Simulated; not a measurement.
# Ag2Si2Eu, PBE with spin-orbit coupling: a self-consistent calculation at fixed positions

Program: an electronic-structure code (development build), plane waves with its own PAW datasets. The cell matches entry 1509795 of the Crystallography Open Database, at 0.961 times its volume per atom.

## Input

Lengths are in Å, energies in eV and positions fractional. Keys for the starting density, mixing and convergence are left out.

```yaml
crystal:
  lattice:
    - [-2.12589491, 2.12589491, 5.17536264]
    - [2.12589491, -2.12589491, 5.17536264]
    - [2.12589491, 2.12589491, -5.17536264]
  atoms:
    - { symbol: Ag, position: [0.75, 0.25, 0.5] }
    - { symbol: Ag, position: [0.25, 0.75, 0.5] }
    - { symbol: Si, position: [0.378, 0.378, 0.0] }
    - { symbol: Si, position: [0.622, 0.622, 0.0] }
    - { symbol: Eu, position: [0.0, 0.0, 0.0], spin: 7, spin_axis: [-0.35519, 0.35519, 0.86469] }
kpoints:
  mp_grid: { grid: [5, 5, 6], shift: [0.5, 0.5, 0.0] }
magnetization:
  noncollinear: true
  spin_orbit: true
scf:
  occupations: { method: fermi_dirac }
hamiltonian:
  pseudopotentials: { kind: paw_fr }
  xc: pbe
basis:
  ecutwfc: 420
```

## Result

- Free energy: -25234.8122 eV per cell, -5046.9624 eV per atom (its zero depends on the PAW datasets)
- Energy extrapolated to zero smearing: -25234.7454 eV per cell
- Valence electrons: 63
- k-points at the start of the run: 76
- Spin: spinor wavefunctions
- Total spin moment of the cell: about (4.7, 4.5, 1.7) μB

Electrons near each atom are the smooth valence density's integral over a sphere (radii in Å: Ag 1.40, Si 1.40, Eu 1.40). The spheres may overlap, only waves up to 11 Å⁻¹ are summed, and the values aren't ionic charges. The spin moments are the program's own, under a smooth weight round each atom that overlaps its neighbours', so an atom can show some of a neighbour's spin and they needn't add up to the total.

| Atom | Electrons | Spin moment (x, y, z), μB |
|---|---|---|
| Ag 1 | 18.36 | 0.00, 0.00, 0.00 |
| Ag 2 | 18.36 | 0.00, 0.00, 0.00 |
| Si 3 | 3.49 | -0.01, -0.01, 0.00 |
| Si 4 | 3.49 | -0.01, -0.01, 0.00 |
| Eu 5 | 14.77 | 4.37, 4.16, 1.55 |

Long-wave Fourier components of the smooth valence density, as the integral over the cell of the density times exp(-iG·r), in electrons:

| h k l | d, Å | Re | Im |
|---|---|---|---|
| 1 1 -1 | 5.175 | -18.9 | 0.00 |
| 0 1 0 | 3.933 | 9.04 | 0.00 |
| 0 1 -1 | 3.933 | 9.04 | 0.00 |
| 1 0 0 | 3.933 | 9.04 | 0.00 |
| 1 0 -1 | 3.933 | 9.04 | 0.00 |
| 0 0 1 | 3.006 | -13.5 | 0.00 |
| 1 -1 0 | 3.006 | -13.5 | 0.00 |
| 1 2 -2 | 2.679 | 9.63 | 0.00 |
| 1 2 -1 | 2.679 | 9.63 | 0.00 |
| 2 1 -2 | 2.679 | 9.63 | 0.00 |
| 2 1 -1 | 2.679 | 9.63 | 0.00 |
| 0 2 -1 | 2.600 | 30.8 | 0.00 |
| 1 1 0 | 2.600 | 30.8 | 0.00 |
| 1 1 -2 | 2.600 | 30.8 | 0.00 |

This state isn't known to be the ground state.
